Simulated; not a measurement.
# NiO2H2, a composed functional: a self-consistent calculation at fixed positions

Program: an electronic-structure code (development build), plane waves with its own PAW datasets. The cell is strained, with displaced atoms. It was generated, and needn't be a real material.

## Input

Lengths are in Å, energies in eV and positions fractional. Keys for the starting density, mixing and convergence are left out.

```yaml
crystal:
  lattice:
    - [3.164234, 0.015411, -0.039125]
    - [-1.568771, 2.715133, 0.041072]
    - [-0.057634, 0.036586, 4.695629]
  atoms:
    - { symbol: Ni, position: [0.071104, 0.96373, 0.016246], spin: 2.0 }
    - { symbol: O, position: [0.301395, 0.680857, 0.227566] }
    - { symbol: O, position: [0.692732, 0.356731, 0.811434] }
    - { symbol: H, position: [0.314104, 0.608354, 0.450151] }
    - { symbol: H, position: [0.665932, 0.315316, 0.545029] }
kpoints:
  mp_grid: { grid: [4, 4, 2], shift: [0, 0, 0] }
magnetization:
  spin_polarized: true
scf:
  occupations: { method: gaussian, width: 0.0497 }
hamiltonian:
  pseudopotentials: { kind: paw }
  xc:
    exchange: hjs_pbesol
    correlation: pbesol
    exx: { coeff: 0.333, omega: 0.265 }
basis:
  ecutwfc: 420
```

## Result

The hybrid ran on the mesh above. Its free energy and density were then corrected to a 7×7×4 mesh, by adding the change that a PBEsol run showed between the two meshes.

- Free energy: -6972.7549 eV per cell, -1394.5510 eV per atom (its zero depends on the PAW datasets)
- Valence electrons: 32
- k-points at the start of the run: 20
- Spin: collinear
- Total spin moment of the cell: about 2.0 μB

Electrons near each atom are the smooth valence density's integral over a sphere (radii in Å: Ni 1.38, O 0.95, H 0.66). The spheres may overlap, only waves up to 11 Å⁻¹ are summed, and the values aren't ionic charges. The spin moments are the program's own, from other spheres that don't overlap.

| Atom | Electrons | Spin moment, μB |
|---|---|---|
| Ni 1 | 18.22 | 1.61 |
| O 2 | 5.90 | 0.05 |
| O 3 | 5.70 | 0.08 |
| H 4 | 0.83 | 0.01 |
| H 5 | 0.57 | 0.00 |

Long-wave Fourier components of the smooth valence density, as its integral over the cell times exp(-iG·r), in electrons:

| h k l | d, Å | Re | Im |
|---|---|---|---|
| 0 0 1 | 4.694 | 17.0 | -1.96 |
| 1 0 0 | 2.747 | 8.39 | -5.69 |
| 1 -1 0 | 2.723 | 4.40 | -8.60 |
| 0 1 0 | 2.723 | 7.61 | 3.34 |
| 1 -1 -1 | 2.386 | 3.50 | -8.25 |
| 1 0 -1 | 2.385 | 17.8 | -3.15 |
| 0 1 1 | 2.371 | 17.3 | 0.43 |
| 1 0 1 | 2.357 | 2.85 | -5.40 |
| 0 0 2 | 2.347 | 5.84 | -0.81 |
| 0 1 -1 | 2.339 | 4.36 | 3.80 |
| 1 -1 1 | 2.326 | 13.2 | -8.18 |
| 1 -1 -2 | 1.804 | 9.43 | -4.12 |
| 1 0 -2 | 1.796 | 12.6 | -1.28 |
| 0 1 2 | 1.792 | 13.2 | -1.51 |

This state isn't known to be the ground state.
